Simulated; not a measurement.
# CoFeLi2As2, r2SCAN +U: a self-consistent calculation at fixed positions

Program: an electronic-structure code (development build), plane waves with its own PAW datasets. The cell is a crystal's, with a point defect. It was generated, and needn't be a real material.

## Input

Lengths are in Å, energies in eV and positions fractional. Keys for the starting density, mixing and convergence are left out.

```yaml
crystal:
  lattice:
    - [4.014935, 0.034508, 0.093624]
    - [0.034508, 3.801297, -0.033285]
    - [0.15742, -0.055965, 6.44655]
  atoms:
    - { symbol: Co, position: [0.958136, 0.054258, 0.982586] }
    - { symbol: Fe, position: [0.550698, 0.45297, 0.006486] }
    - { symbol: Li, position: [0.497421, 0.005526, 0.758731] }
    - { symbol: Li, position: [0.990926, 0.518197, 0.255053] }
    - { symbol: As, position: [0.460208, 0.95217, 0.230468] }
    - { symbol: As, position: [0.977614, 0.469596, 0.744671] }
kpoints:
  mp_grid: { grid: [5, 5, 3], shift: [0.5, 0.5, 0.0] }
magnetization:
  spin_polarized: false
scf:
  occupations: { method: fermi_dirac }
  lower_state_search: "off"
hamiltonian:
  pseudopotentials: { kind: paw }
  xc: r2scan
  hubbard:
    projectors: all-electron-ortho-atomic
    sites:
      - { species: Co, l: d, u_eff: 4.47 }
      - { species: Fe, l: d, u_eff: 6.4 }
basis:
  ecutwfc: 500
```

## Result

- Free energy: -19748.7263 eV per cell, -3291.4544 eV per atom (its zero depends on the PAW datasets)
- Energy extrapolated to zero smearing: -19748.6837 eV per cell
- Valence electrons: 69
- k-points at the start of the run: 38
- Spin: not polarised

Electrons near each atom are the smooth valence density's integral over a sphere (radii in Å: Co 1.39, Fe 1.40, Li 1.40, As 1.40). The spheres may overlap, only waves up to 11 Å⁻¹ are summed, and the values aren't ionic charges.

| Atom | Electrons |
|---|---|
| Co 1 | 17.04 |
| Fe 2 | 15.91 |
| Li 3 | 3.00 |
| Li 4 | 2.88 |
| As 5 | 14.23 |
| As 6 | 14.21 |

Eigenvalues of the Hubbard occupation matrices (for one spin):

- Co 1 3d: 0.53 0.74 0.90 0.93 0.95
- Fe 2 3d: 0.10 0.42 0.94 0.96 0.97

Long-wave Fourier components of the smooth valence density, as its integral over the cell times exp(-iG·r), in electrons:

| h k l | d, Å | Re | Im |
|---|---|---|---|
| 0 0 1 | 6.440 | 31.7 | 1.18 |
| 1 0 0 | 4.011 | 1.56 | 6.62 |
| 0 1 0 | 3.800 | 0.73 | -7.07 |
| 1 0 1 | 3.480 | -4.89 | 26.5 |
| 1 0 -1 | 3.334 | 3.78 | -12.1 |
| 0 1 -1 | 3.299 | -3.14 | 7.34 |
| 0 1 1 | 3.248 | 8.53 | -22.2 |
| 0 0 2 | 3.220 | 0.08 | -0.99 |
| 1 1 0 | 2.784 | 2.44 | -9.14 |
| 1 -1 0 | 2.734 | -3.59 | 1.19 |
| 1 1 1 | 2.575 | 19.6 | -1.67 |
| 1 0 2 | 2.572 | -0.24 | 11.7 |
| 1 -1 1 | 2.559 | 15.8 | 1.28 |
| 1 1 -1 | 2.537 | 22.6 | -1.55 |

A later search on this cell and these settings reached a state 2.1 meV per atom lower, so the state above isn't the ground state.
